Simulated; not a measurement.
# RbO3Cl, a composed functional: a self-consistent calculation at fixed positions

Program: an electronic-structure code (development build), plane waves with its own PAW datasets. The cell matches entry 1524107 of the Crystallography Open Database, at 0.985 times its volume per atom.

## Input

Lengths are in Å, energies in eV and positions fractional. Keys for the starting density, mixing and convergence are left out.

```yaml
crystal:
  lattice:
    - [3.030797, 1.749833, 2.710733]
    - [-3.030797, 1.749833, 2.710733]
    - [0.0, -3.499665, 2.710733]
  atoms:
    - { symbol: Rb, position: [0.0, 0.0, 0.0] }
    - { symbol: O, position: [0.5277, 0.1389, 0.5277] }
    - { symbol: O, position: [0.5277, 0.5277, 0.1389] }
    - { symbol: O, position: [0.1389, 0.5277, 0.5277] }
    - { symbol: Cl, position: [0.4668, 0.4668, 0.4668] }
kpoints:
  mp_grid: { grid: [4, 4, 4], shift: [0.5, 0.5, 0.5] }
magnetization:
  spin_polarized: false
scf:
  occupations: { method: cold, width: 0.2474 }
  lower_state_search: "off"
hamiltonian:
  pseudopotentials: { kind: paw }
  xc: { exchange: rpw86, correlation: lyp }
basis:
  ecutwfc: 420
```

## Result

- Free energy: -6116.7662 eV per cell, -1223.3532 eV per atom (its zero depends on the PAW datasets)
- Energy extrapolated to zero smearing: -6116.7662 eV per cell
- Valence electrons: 34
- k-points at the start of the run: 10
- Spin: not polarised

Electrons near each atom are the smooth valence density's integral over a sphere (radii in Å: Rb 1.40, O 0.95, Cl 1.28). The spheres may overlap, only waves up to 11 Å⁻¹ are summed, and the values aren't ionic charges.

| Atom | Electrons |
|---|---|
| Rb 1 | 7.43 |
| O 2 | 5.92 |
| O 3 | 5.92 |
| O 4 | 5.92 |
| Cl 5 | 9.25 |

Long-wave Fourier components of the smooth valence density, as its integral over the cell times exp(-iG·r), in electrons:

| h k l | d, Å | Re | Im |
|---|---|---|---|
| 0 0 1 | 4.410 | -5.57 | -3.11 |
| 1 0 0 | 4.410 | -5.57 | -3.11 |
| 0 1 0 | 4.410 | -5.57 | -3.11 |
| 1 0 1 | 3.215 | 7.39 | 7.72 |
| 1 1 0 | 3.215 | 7.39 | 7.72 |
| 0 1 1 | 3.215 | 7.39 | 7.72 |
| 0 1 -1 | 3.031 | 4.96 | 0.00 |
| 1 0 -1 | 3.031 | 4.96 | 0.00 |
| 1 -1 0 | 3.031 | 4.96 | 0.00 |
| 1 1 1 | 2.711 | 5.66 | -13.1 |
| 1 1 -1 | 2.498 | 9.18 | -4.42 |
| 1 -1 1 | 2.498 | 9.18 | -4.42 |
| 1 -1 -1 | 2.498 | 9.18 | 4.42 |
| 0 0 2 | 2.205 | 9.87 | -5.19 |

This state isn't known to be the ground state.
